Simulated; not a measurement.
# ThAs, PBE: a self-consistent calculation at fixed positions

Program: an electronic-structure code (development build), plane waves with its own PAW datasets. The cell is a known structure type with other elements put in, then strained and with its atoms displaced. It was generated, and needn't be a real material.

## Input

Lengths are in Å, energies in eV and positions fractional. Keys for the starting density, mixing and convergence are left out.

```yaml
crystal:
  lattice:
    - [0.010416, 3.263909, 3.199894]
    - [3.007275, 0.09888, 3.11143]
    - [2.922896, 3.091066, 0.183259]
  atoms:
    - { symbol: Th, position: [0.002904, 0.969495, 0.023431] }
    - { symbol: As, position: [0.507858, 0.491898, 0.512181] }
kpoints:
  mp_grid: { grid: [5, 5, 5], shift: [0.5, 0.0, 0.5] }
magnetization:
  spin_polarized: false
scf:
  occupations: { method: fermi_dirac, width: 0.0111 }
  lower_state_search: "off"
hamiltonian:
  pseudopotentials: { kind: paw }
  xc: pbe
basis:
  ecutwfc: 420
```

## Result

- Free energy: -18092.4346 eV per cell, -9046.2173 eV per atom (its zero depends on the PAW datasets)
- Energy extrapolated to zero smearing: -18092.4341 eV per cell
- Valence electrons: 27
- k-points at the start of the run: 63
- Spin: not polarised

Electrons near each atom are the smooth valence density's integral over a sphere (radii in Å: Th 1.40, As 1.40). The spheres may overlap, only waves up to 11 Å⁻¹ are summed, and the values aren't ionic charges.

| Atom | Electrons |
|---|---|
| Th 1 | 8.50 |
| As 2 | 14.26 |

Long-wave Fourier components of the smooth valence density, as its integral over the cell times exp(-iG·r), in electrons:

| h k l | d, Å | Re | Im |
|---|---|---|---|
| 1 1 1 | 3.626 | -6.03 | 1.00 |
| 1 0 0 | 3.607 | -6.06 | 0.46 |
| 0 1 0 | 3.482 | -6.20 | 0.39 |
| 0 0 1 | 3.352 | -6.20 | 0.14 |
| 1 0 1 | 3.118 | 14.3 | -1.98 |
| 1 1 0 | 3.054 | 14.1 | 0.69 |
| 0 1 1 | 2.958 | 13.6 | -0.09 |
| 2 1 1 | 2.285 | 9.91 | -1.00 |
| 1 -1 0 | 2.175 | 9.21 | -1.09 |
| 1 2 1 | 2.161 | 9.15 | 0.13 |
| 1 1 2 | 2.118 | 8.82 | -1.31 |
| 0 1 -1 | 2.092 | 8.65 | 1.38 |
| 1 0 -1 | 2.091 | 8.73 | 0.37 |
| 2 0 1 | 1.923 | -5.81 | 1.03 |

This state isn't known to be the ground state.
